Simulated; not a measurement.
# CoSm2In8, r2SCAN: a self-consistent calculation at fixed positions

Program: an electronic-structure code (development build), plane waves with its own PAW datasets. The cell is a known structure type with other elements put in, then strained and with its atoms displaced. It was generated, and needn't be a real material.

## Input

Lengths are in Å, energies in eV and positions fractional. Keys for the starting density, mixing and convergence are left out.

```yaml
crystal:
  lattice:
    - [4.607013, 0.049403, 0.008674]
    - [0.049403, 4.611328, -0.022138]
    - [0.022646, -0.057798, 12.016381]
  atoms:
    - { symbol: Co, position: [0.016376, 0.030327, 0.489256] }
    - { symbol: Sm, position: [0.019564, 0.077438, 0.793058] }
    - { symbol: Sm, position: [0.033974, 0.011511, 0.188408] }
    - { symbol: In, position: [0.425469, 0.956611, 0.003515] }
    - { symbol: In, position: [0.045537, 0.579012, 0.002776] }
    - { symbol: In, position: [0.007333, 0.485333, 0.618278] }
    - { symbol: In, position: [0.427132, 0.045022, 0.608767] }
    - { symbol: In, position: [0.999833, 0.488091, 0.359635] }
    - { symbol: In, position: [0.464968, 0.02988, 0.404261] }
    - { symbol: In, position: [0.431085, 0.481862, 0.778956] }
    - { symbol: In, position: [0.483147, 0.500016, 0.161838] }
kpoints:
  mp_grid: { grid: [4, 4, 2], shift: [0.0, 0.0, 0.0] }
magnetization:
  spin_polarized: false
scf:
  occupations: { method: fermi_dirac, width: 0.0537 }
  lower_state_search: standard
hamiltonian:
  pseudopotentials: { kind: paw }
  xc: r2scan
basis:
  ecutwfc: 500
```

## Result

- Free energy: -66531.8232 eV per cell, -6048.3476 eV per atom (its zero depends on the PAW datasets)
- Energy extrapolated to zero smearing: -66531.7898 eV per cell
- Valence electrons: 153
- k-points at the start of the run: 20
- Spin: not polarised

Electrons near each atom are the smooth valence density's integral over a sphere (radii in Å: Co 1.39, Sm 1.40, In 1.40). The spheres may overlap, only waves up to 11 Å⁻¹ are summed, and the values aren't ionic charges.

| Atom | Electrons |
|---|---|
| Co 1 | 16.90 |
| Sm 2 | 13.88 |
| Sm 3 | 13.84 |
| In 4 | 11.67 |
| In 5 | 11.66 |
| In 6 | 11.65 |
| In 7 | 11.82 |
| In 8 | 11.52 |
| In 9 | 11.72 |
| In 10 | 11.64 |
| In 11 | 11.57 |

Long-wave Fourier components of the smooth valence density, as its integral over the cell times exp(-iG·r), in electrons:

| h k l | d, Å | Re | Im |
|---|---|---|---|
| 0 0 1 | 12.016 | -10.1 | 0.24 |
| 0 0 2 | 6.008 | 6.46 | -7.89 |
| 0 1 0 | 4.610 | 17.4 | -9.30 |
| 1 0 0 | 4.606 | 21.2 | -25.3 |
| 0 1 -1 | 4.318 | -21.5 | 14.4 |
| 1 0 1 | 4.307 | -8.28 | -4.72 |
| 1 0 -1 | 4.295 | -15.9 | -0.91 |
| 0 1 1 | 4.290 | -9.04 | 11.1 |
| 0 0 3 | 4.005 | -7.15 | -13.9 |
| 0 1 -2 | 3.675 | 15.3 | 4.68 |
| 1 0 2 | 3.662 | 1.28 | 1.89 |
| 1 0 -2 | 3.649 | 7.08 | -7.53 |
| 0 1 2 | 3.641 | 19.0 | 12.4 |
| 1 1 0 | 3.294 | 0.04 | -9.34 |

This state isn't known to be the ground state.
